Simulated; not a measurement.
# Ni4O2, HSE06: a self-consistent calculation at fixed positions

Program: an electronic-structure code (development build), plane waves with its own PAW datasets. The cell is a known structure type with other elements put in, at an estimated volume. It was generated, and needn't be a real material.

## Input

Lengths are in Å, energies in eV and positions fractional. Keys for the starting density, mixing and convergence are left out.

```yaml
crystal:
  lattice:
    - [1.252224, 2.168914, 0.0]
    - [-1.252224, 2.168914, 0.0]
    - [0.0, 0.0, 9.825844]
  atoms:
    - { symbol: Ni, position: [0.3333, 0.3334, 0.625], spin: -2.0 }
    - { symbol: Ni, position: [0.6666, 0.6667, 0.125], spin: -2.0 }
    - { symbol: Ni, position: [0.3333, 0.3334, 0.875], spin: -2.0 }
    - { symbol: Ni, position: [0.6667, 0.6667, 0.375], spin: 2.0 }
    - { symbol: O, position: [0.3333, 0.3334, 0.25] }
    - { symbol: O, position: [0.6666, 0.6667, 0.75] }
kpoints:
  mp_grid: { grid: [8, 8, 2], shift: [0, 0, 0] }
magnetization:
  spin_polarized: true
scf:
  occupations: { method: fermi_dirac }
hamiltonian:
  pseudopotentials: { kind: paw }
  xc: hse06
basis:
  ecutwfc: 420
```

## Result

- Free energy: -24482.3815 eV per cell, -4080.3969 eV per atom (its zero depends on the PAW datasets)
- Energy extrapolated to zero smearing: -24482.3815 eV per cell
- Valence electrons: 84
- k-points at the start of the run: 68
- Spin: collinear
- Total spin moment of the cell: about 0.0 μB

Electrons near each atom are the smooth valence density's integral over a sphere (radii in Å: Ni 1.38, O 0.95). The spheres may overlap, only waves up to 11 Å⁻¹ are summed, and the values aren't ionic charges. The spin moments are the program's own, from other spheres that don't overlap.

| Atom | Electrons | Spin moment, μB |
|---|---|---|
| Ni 1 | 18.45 | -1.33 |
| Ni 2 | 18.45 | -1.33 |
| Ni 3 | 18.45 | 1.33 |
| Ni 4 | 18.45 | 1.33 |
| O 5 | 5.99 | 0.00 |
| O 6 | 5.99 | 0.00 |

Long-wave Fourier components of the smooth valence density, as its integral over the cell times exp(-iG·r), in electrons:

| h k l | d, Å | Re | Im |
|---|---|---|---|
| 0 0 2 | 4.913 | -10.5 | 0.00 |
| 0 0 4 | 2.457 | -40.8 | 0.00 |
| 0 1 0 | 2.169 | -25.6 | 0.01 |
| 1 0 0 | 2.169 | -25.6 | 0.00 |
| 1 1 0 | 2.169 | -25.6 | 0.00 |
| 0 1 1 | 2.118 | 21.2 | -0.01 |
| 0 1 -1 | 2.118 | -21.2 | 0.01 |
| 1 0 1 | 2.118 | 21.2 | 0.00 |
| 1 0 -1 | 2.118 | -21.2 | 0.00 |
| 1 1 1 | 2.118 | -21.2 | 0.00 |
| 1 1 -1 | 2.118 | 21.2 | -0.01 |
| 0 1 2 | 1.984 | 3.07 | 0.00 |
| 0 1 -2 | 1.984 | 3.07 | 0.00 |
| 1 0 2 | 1.984 | 3.07 | 0.01 |

This state isn't known to be the ground state.
